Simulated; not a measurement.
# KZn3P3, PBE: a self-consistent calculation at fixed positions

Program: an electronic-structure code (development build), plane waves with its own PAW datasets. The cell is a crystal's, with a point defect. It was generated, and needn't be a real material.

## Input

Lengths are in Å, energies in eV and positions fractional. Keys for the starting density, mixing and convergence are left out.

```yaml
crystal:
  lattice:
    - [4.02266, -0.028631, 0.019099]
    - [-2.036125, 3.540241, 8.6e-05]
    - [0.070326, -2.319275, 11.339876]
  atoms:
    - { symbol: K, position: [0.467671, 0.982062, 0.495065] }
    - { symbol: Zn, position: [0.675188, 0.387877, 0.080677] }
    - { symbol: Zn, position: [0.101024, 0.158243, 0.260889] }
    - { symbol: Zn, position: [0.943794, 0.874963, 0.7347] }
    - { symbol: P, position: [0.220814, 0.478189, 0.704217] }
    - { symbol: P, position: [0.771698, 0.503772, 0.30376] }
    - { symbol: P, position: [0.991608, 0.979097, 0.004006] }
kpoints:
  mp_grid: { grid: [5, 5, 2], shift: [0.5, 0.5, 0.0] }
magnetization:
  spin_polarized: false
scf:
  occupations: { method: fermi_dirac }
  lower_state_search: "off"
hamiltonian:
  pseudopotentials: { kind: paw }
  xc: pbe
basis:
  ecutwfc: 420
```

## Result

- Free energy: -13762.4551 eV per cell, -1966.0650 eV per atom (its zero depends on the PAW datasets)
- Energy extrapolated to zero smearing: -13762.3754 eV per cell
- Valence electrons: 60
- k-points at the start of the run: 26
- Spin: not polarised

Electrons near each atom are the smooth valence density's integral over a sphere (radii in Å: K 1.40, Zn 1.40, P 1.39). The spheres may overlap, only waves up to 11 Å⁻¹ are summed, and the values aren't ionic charges.

| Atom | Electrons |
|---|---|
| K 1 | 7.89 |
| Zn 2 | 11.23 |
| Zn 3 | 11.35 |
| Zn 4 | 11.35 |
| P 5 | 4.46 |
| P 6 | 4.57 |
| P 7 | 4.20 |

Long-wave Fourier components of the smooth valence density, as its integral over the cell times exp(-iG·r), in electrons:

| h k l | d, Å | Re | Im |
|---|---|---|---|
| 0 0 1 | 11.346 | 1.57 | -5.95 |
| 0 0 2 | 5.673 | -10.5 | -9.00 |
| 0 0 3 | 3.782 | 6.12 | -10.2 |
| 0 1 -1 | 3.505 | 7.47 | -10.0 |
| 1 -1 0 | 3.495 | 10.8 | -10.1 |
| 1 0 0 | 3.458 | 9.07 | 4.79 |
| 0 1 0 | 3.456 | 7.57 | -6.38 |
| 1 -1 1 | 3.446 | 3.00 | -6.08 |
| 1 0 -1 | 3.395 | 2.83 | 4.81 |
| 0 1 -2 | 3.251 | -0.77 | -5.84 |
| 1 -1 -1 | 3.243 | 5.81 | -7.80 |
| 1 0 1 | 3.228 | 1.80 | 11.2 |
| 0 1 1 | 3.138 | -24.4 | -0.90 |
| 1 -1 2 | 3.131 | -25.6 | -3.83 |

This state isn't known to be the ground state.
